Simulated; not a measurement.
# Yb4P4, PBE +U: a self-consistent calculation at fixed positions

Program: an electronic-structure code (development build), plane waves with its own PAW datasets. The cell is a slab in vacuum. It was generated, and needn't be a real material.

## Input

Lengths are in Å, energies in eV and positions fractional. Keys for the starting density, mixing and convergence are left out.

```yaml
crystal:
  lattice:
    - [3.926574, 0.0, 0.0]
    - [1.901138, 3.365984, 0.0]
    - [0.0, 0.0, 28.08870847]
  atoms:
    - { symbol: Yb, position: [0.59098, 0.559987, 0.3026127], spin: 1.0 }
    - { symbol: Yb, position: [0.937354, 0.922753, 0.41315261], spin: 1.0 }
    - { symbol: Yb, position: [0.278972, 0.295707, 0.52941096], spin: 1.0 }
    - { symbol: Yb, position: [0.653918, 0.61387, 0.64479894], spin: 1.0 }
    - { symbol: P, position: [0.247086, 0.273157, 0.3594568] }
    - { symbol: P, position: [0.607774, 0.614995, 0.4717091] }
    - { symbol: P, position: [0.995073, 0.959976, 0.58760039] }
    - { symbol: P, position: [0.308704, 0.328255, 0.6973873] }
kpoints:
  mp_grid: { grid: [5, 5, 1], shift: [0.0, 0.0, 0.0] }
magnetization:
  spin_polarized: true
scf:
  occupations: { method: fermi_dirac }
hamiltonian:
  pseudopotentials: { kind: paw }
  xc: pbe
  hubbard:
    projectors: all-electron-ortho-atomic
    sites: [{ species: Yb, l: f, u_eff: 5.71 }]
efield:
  axis: 3
  dipole_correction: true
basis:
  ecutwfc: 420
```

## Result

- Free energy: -58205.3458 eV per cell, -7275.6682 eV per atom (its zero depends on the PAW datasets)
- Energy extrapolated to zero smearing: -58205.2423 eV per cell
- Valence electrons: 116
- k-points at the start of the run: 13
- Spin: collinear
- Total spin moment of the cell: about 0.1 μB

Electrons near each atom are the smooth valence density's integral over a sphere (radii in Å: Yb 1.40, P 1.39). The spheres may overlap, only waves up to 11 Å⁻¹ are summed, and the values aren't ionic charges. The spin moments are the program's own, from other spheres that don't overlap.

| Atom | Electrons | Spin moment, μB |
|---|---|---|
| Yb 1 | 22.18 | 0.00 |
| Yb 2 | 22.26 | 0.00 |
| Yb 3 | 22.22 | -0.01 |
| Yb 4 | 22.09 | 0.73 |
| P 5 | 4.68 | 0.00 |
| P 6 | 4.55 | -0.01 |
| P 7 | 4.59 | -0.04 |
| P 8 | 4.23 | -0.32 |

Long-wave Fourier components of the smooth valence density, as its integral over the cell times exp(-iG·r), in electrons:

| h k l | d, Å | Re | Im |
|---|---|---|---|
| 0 0 1 | 28.089 | -80.1 | -9.15 |
| 0 0 2 | 14.044 | 10.4 | 3.27 |
| 0 0 3 | 9.363 | 26.4 | 8.33 |
| 0 0 4 | 7.022 | -12.6 | -5.94 |
| 0 0 5 | 5.618 | -12.5 | -8.59 |
| 0 0 6 | 4.681 | 12.4 | 10.1 |
| 0 0 7 | 4.013 | 5.14 | 16.3 |
| 0 0 8 | 3.511 | -11.5 | -50.6 |
| 1 0 0 | 3.419 | -11.9 | 10.4 |
| 1 0 1 | 3.394 | 4.84 | -2.03 |
| 1 0 -1 | 3.394 | -4.53 | 2.09 |
| 0 1 0 | 3.366 | -19.8 | 7.07 |
| 1 1 0 | 3.364 | 2.71 | -9.77 |
| 0 1 1 | 3.342 | 9.77 | -2.54 |

This state isn't known to be the ground state.
